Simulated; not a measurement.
# Cu2Ca2Li4O4, r2SCAN: a self-consistent calculation at fixed positions

Program: an electronic-structure code (development build), plane waves with its own PAW datasets. The cell is a known structure type with other elements put in, at an estimated volume. It was generated, and needn't be a real material.

## Input

Lengths are in Å, energies in eV and positions fractional. Keys for the starting density, mixing and convergence are left out.

```yaml
crystal:
  lattice:
    - [3.88424474, 3.88424474, 0.0]
    - [-3.88424474, 3.88424474, 0.0]
    - [1.94212187, 1.94212187, -4.88829507]
  atoms:
    - { symbol: Cu, position: [0.0, 0.0, 0.0], spin: 1.0 }
    - { symbol: Cu, position: [0.5, 0.5, 0.0], spin: 1.0 }
    - { symbol: Ca, position: [0.081, 0.5, 0.838] }
    - { symbol: Ca, position: [0.581, 0.0, 0.838] }
    - { symbol: Li, position: [0.016, 0.25, 0.468] }
    - { symbol: Li, position: [0.516, 0.75, 0.468] }
    - { symbol: Li, position: [0.016, 0.75, 0.468] }
    - { symbol: Li, position: [0.516, 0.25, 0.468] }
    - { symbol: O, position: [0.333, 0.5, 0.334] }
    - { symbol: O, position: [0.833, 0.0, 0.334] }
    - { symbol: O, position: [0.159, 0.0, 0.682] }
    - { symbol: O, position: [0.659, 0.5, 0.682] }
kpoints:
  mp_grid: { grid: [4, 4, 4], shift: [0.0, 0.0, 0.5] }
magnetization:
  spin_polarized: true
scf:
  occupations: { method: fermi_dirac, width: 0.0994 }
hamiltonian:
  pseudopotentials: { kind: paw }
  xc: r2scan
basis:
  ecutwfc: 500
```

## Result

- Free energy: -20003.1904 eV per cell, -1666.9325 eV per atom (its zero depends on the PAW datasets)
- Energy extrapolated to zero smearing: -20003.1377 eV per cell
- Valence electrons: 94
- k-points at the start of the run: 18
- Spin: collinear
- Total spin moment of the cell: about 1.9 μB

Electrons near each atom are the smooth valence density's integral over a sphere (radii in Å: Cu 1.40, Ca 1.40, Li 1.40, O 0.95). The spheres may overlap, only waves up to 11 Å⁻¹ are summed, and the values aren't ionic charges. The spin moments are the program's own, from other spheres that don't overlap.

| Atom | Electrons | Spin moment, μB |
|---|---|---|
| Cu 1 | 20.92 | 0.00 |
| Cu 2 | 20.92 | 0.00 |
| Ca 3 | 8.53 | 0.16 |
| Ca 4 | 8.53 | 0.16 |
| Li 5 | 3.17 | 0.01 |
| Li 6 | 3.17 | 0.01 |
| Li 7 | 3.17 | 0.01 |
| Li 8 | 3.17 | 0.01 |
| O 9 | 5.86 | 0.07 |
| O 10 | 5.86 | 0.07 |
| O 11 | 5.91 | 0.06 |
| O 12 | 5.91 | 0.06 |

Long-wave Fourier components of the smooth valence density, as its integral over the cell times exp(-iG·r), in electrons:

| h k l | d, Å | Re | Im |
|---|---|---|---|
| 0 0 1 | 4.888 | 22.8 | 11.5 |
| 1 -1 0 | 3.610 | 30.4 | 6.63 |
| 1 -1 1 | 3.610 | 30.4 | -6.63 |
| 1 1 0 | 3.610 | 30.4 | 6.63 |
| 1 1 1 | 3.610 | 30.4 | -6.63 |
| 0 2 0 | 2.747 | 48.0 | 0.00 |
| 2 0 1 | 2.747 | 48.0 | 0.00 |
| 1 1 2 | 2.497 | 10.3 | -8.29 |
| 1 -1 -1 | 2.497 | 10.3 | 8.29 |
| 1 1 -1 | 2.497 | 10.3 | 8.29 |
| 1 -1 2 | 2.497 | 10.3 | -8.29 |
| 0 0 2 | 2.444 | 19.9 | 12.0 |
| 0 2 1 | 2.394 | 29.7 | 9.50 |
| 0 2 -1 | 2.394 | 29.7 | -9.50 |

This state isn't known to be the ground state.
